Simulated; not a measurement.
# FeAl2, r2SCAN: a self-consistent calculation at fixed positions

Program: an electronic-structure code (development build), plane waves with its own PAW datasets. The cell is a crystal's, with a point defect. It was generated, and needn't be a real material.

## Input

Lengths are in Å, energies in eV and positions fractional. Keys for the starting density, mixing and convergence are left out.

```yaml
crystal:
  lattice:
    - [2.866622, 0.099509, -2.824402]
    - [0.042626, 2.883088, -0.056883]
    - [2.920598, -0.014256, 2.878378]
  atoms:
    - { symbol: Fe, position: [0.541921, 0.46095, 0.064911] }
    - { symbol: Al, position: [0.04538, 0.130874, 0.024787] }
    - { symbol: Al, position: [0.515927, 0.014504, 0.501308] }
kpoints:
  mp_grid: { grid: [5, 6, 5], shift: [0.0, 0.5, 0.5] }
magnetization:
  spin_polarized: false
scf:
  occupations: { method: cold, width: 0.1824 }
  lower_state_search: "off"
hamiltonian:
  pseudopotentials: { kind: paw }
  xc: r2scan
basis:
  ecutwfc: 500
```

## Result

- Free energy: -5566.0336 eV per cell, -1855.3445 eV per atom (its zero depends on the PAW datasets)
- Energy extrapolated to zero smearing: -5566.0343 eV per cell
- Valence electrons: 22
- k-points at the start of the run: 75
- Spin: not polarised

Electrons near each atom are the smooth valence density's integral over a sphere (radii in Å: Fe 1.40, Al 1.40). The spheres may overlap, only waves up to 11 Å⁻¹ are summed, and the values aren't ionic charges.

| Atom | Electrons |
|---|---|
| Fe 1 | 16.19 |
| Al 2 | 2.43 |
| Al 3 | 2.33 |

Long-wave Fourier components of the smooth valence density, as its integral over the cell times exp(-iG·r), in electrons:

| h k l | d, Å | Re | Im |
|---|---|---|---|
| 0 0 1 | 4.100 | 12.3 | -5.55 |
| 1 0 0 | 4.020 | -12.9 | 3.25 |
| 1 0 1 | 2.892 | -7.97 | 6.80 |
| 0 1 0 | 2.880 | -10.4 | -3.21 |
| 1 0 -1 | 2.849 | -10.2 | -1.75 |
| 1 1 0 | 2.398 | 9.73 | -0.11 |
| 0 1 -1 | 2.365 | -7.57 | -6.00 |
| 0 1 1 | 2.349 | -9.49 | 1.44 |
| 1 -1 0 | 2.289 | 8.10 | -4.65 |
| 1 1 1 | 2.072 | 7.75 | -3.48 |
| 1 1 -1 | 2.067 | 7.81 | 3.40 |
| 0 0 2 | 2.050 | 5.59 | -6.14 |
| 1 -1 1 | 2.011 | 4.86 | -6.72 |
| 2 0 0 | 2.010 | 6.96 | -4.03 |

This state isn't known to be the ground state.
